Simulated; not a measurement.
# H2Cr, PBE: a self-consistent calculation at fixed positions

Program: an electronic-structure code (development build), plane waves with its own PAW datasets. The cell is a crystal's, with a point defect. It was generated, and needn't be a real material.

## Input

Lengths are in Å, energies in eV and positions fractional. Keys for the starting density, mixing and convergence are left out.

```yaml
crystal:
  lattice:
    - [0.02014, 1.953574, 1.957922]
    - [1.970787, 0.010326, 1.967736]
    - [1.975159, 1.96776, 0.005954]
  atoms:
    - { symbol: H, position: [0.24434, 0.238421, 0.27035] }
    - { symbol: Cr, position: [0.748832, 0.729438, 0.728666] }
    - { symbol: H, position: [0.995051, 0.989016, 0.977121] }
kpoints:
  mp_grid: { grid: [8, 8, 8], shift: [0.0, 0.0, 0.5] }
magnetization:
  spin_polarized: false
scf:
  occupations: { method: fermi_dirac }
  lower_state_search: "off"
hamiltonian:
  pseudopotentials: { kind: paw }
  xc: pbe
basis:
  ecutwfc: 420
```

## Result

- Free energy: -3408.7177 eV per cell, -1136.2392 eV per atom (its zero depends on the PAW datasets)
- Energy extrapolated to zero smearing: -3408.6933 eV per cell
- Valence electrons: 16
- k-points at the start of the run: 256
- Spin: not polarised

Electrons near each atom are the smooth valence density's integral over a sphere (radii in Å: H 0.66, Cr 1.40). The spheres may overlap, only waves up to 11 Å⁻¹ are summed, and the values aren't ionic charges.

| Atom | Electrons |
|---|---|
| H 1 | 0.69 |
| Cr 2 | 14.30 |
| H 3 | 0.84 |

Long-wave Fourier components of the smooth valence density, as the integral over the cell of the density times exp(-iG·r), in electrons:

| h k l | d, Å | Re | Im |
|---|---|---|---|
| 1 1 1 | 2.276 | 2.52 | -6.67 |
| 0 0 1 | 2.267 | -0.59 | 7.04 |
| 0 1 0 | 2.261 | -0.44 | 6.98 |
| 1 0 0 | 2.245 | 0.45 | 6.98 |
| 0 1 1 | 1.963 | -6.19 | -1.57 |
| 1 1 0 | 1.960 | -6.33 | -0.88 |
| 1 0 1 | 1.955 | -6.31 | -0.80 |
| 1 1 2 | 1.394 | 4.02 | 1.59 |
| 1 2 1 | 1.392 | 4.02 | 1.59 |
| 0 1 -1 | 1.386 | 4.30 | 0.00 |
| 2 1 1 | 1.383 | 4.12 | 1.12 |
| 1 0 -1 | 1.381 | 4.24 | -0.48 |
| 1 -1 0 | 1.377 | 4.21 | -0.48 |
| 1 2 2 | 1.190 | -1.28 | 2.32 |

This state isn't known to be the ground state. Spin polarisation was switched off, and a magnetic state may lie much lower.
